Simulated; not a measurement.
# Yb2Cs2S6Cd2, r2SCAN: a self-consistent calculation at fixed positions

Program: an electronic-structure code (development build), plane waves with its own PAW datasets. The cell is a known structure type with other elements put in, then strained and with its atoms displaced. It was generated, and needn't be a real material.

## Input

Lengths are in Å, energies in eV and positions fractional. Keys for the starting density, mixing and convergence are left out.

```yaml
crystal:
  lattice:
    - [3.790357, -0.026405, 0.06552]
    - [1.946196, -7.946925, 0.11556]
    - [-0.173319, 0.113364, -10.376335]
  atoms:
    - { symbol: Yb, position: [0.977701, 0.999455, 0.006896] }
    - { symbol: Yb, position: [0.975836, 0.002116, 0.522053] }
    - { symbol: Cs, position: [0.736836, 0.502854, 0.740039] }
    - { symbol: Cs, position: [0.28139, 0.478661, 0.251056] }
    - { symbol: S, position: [0.420173, 0.228196, 0.942603] }
    - { symbol: S, position: [0.578099, 0.758395, 0.458067] }
    - { symbol: S, position: [0.596935, 0.768694, 0.063545] }
    - { symbol: S, position: [0.385161, 0.235795, 0.569315] }
    - { symbol: S, position: [0.055511, 0.892692, 0.76165] }
    - { symbol: S, position: [0.994609, 0.123712, 0.248583] }
    - { symbol: Cd, position: [0.422882, 0.095176, 0.75364] }
    - { symbol: Cd, position: [0.51678, 0.930529, 0.244537] }
kpoints:
  mp_grid: { grid: [5, 3, 2], shift: [0.0, 0.0, 0.5] }
magnetization:
  spin_polarized: false
scf:
  occupations: { method: gaussian, width: 0.04 }
  lower_state_search: standard
hamiltonian:
  pseudopotentials: { kind: paw }
  xc: r2scan
basis:
  ecutwfc: 500
```

## Result

- Free energy: -60970.0870 eV per cell, -5080.8406 eV per atom (its zero depends on the PAW datasets)
- Energy extrapolated to zero smearing: -60970.0815 eV per cell
- Valence electrons: 142
- k-points at the start of the run: 15
- Spin: not polarised

Electrons near each atom are the smooth valence density's integral over a sphere (radii in Å: Yb 1.40, Cs 1.40, S 1.32, Cd 1.40). The spheres may overlap, only waves up to 11 Å⁻¹ are summed, and the values aren't ionic charges.

| Atom | Electrons |
|---|---|
| Yb 1 | 22.12 |
| Yb 2 | 22.05 |
| Cs 3 | 6.70 |
| Cs 4 | 6.70 |
| S 5 | 5.54 |
| S 6 | 5.29 |
| S 7 | 5.48 |
| S 8 | 5.53 |
| S 9 | 5.49 |
| S 10 | 5.54 |
| Cd 11 | 19.32 |
| Cd 12 | 19.17 |

Long-wave Fourier components of the smooth valence density, as its integral over the cell times exp(-iG·r), in electrons:

| h k l | d, Å | Re | Im |
|---|---|---|---|
| 0 0 1 | 10.370 | 1.12 | 2.86 |
| 0 1 0 | 7.932 | 72.4 | -4.07 |
| 0 1 -1 | 6.365 | -14.8 | -0.87 |
| 0 1 1 | 6.237 | 19.6 | 1.23 |
| 0 0 2 | 5.185 | -1.20 | -9.38 |
| 0 1 -2 | 4.382 | 14.4 | 10.4 |
| 0 1 2 | 4.299 | 15.9 | -2.84 |
| 0 2 0 | 3.966 | 48.1 | -2.42 |
| 0 2 -1 | 3.731 | -20.4 | 3.00 |
| 1 1 0 | 3.696 | 4.34 | 0.24 |
| 0 2 1 | 3.679 | 21.5 | -1.00 |
| 1 0 0 | 3.674 | 1.47 | -1.54 |
| 1 1 -1 | 3.524 | 5.46 | -0.09 |
| 1 0 -1 | 3.494 | -4.80 | -3.05 |

This state isn't known to be the ground state.
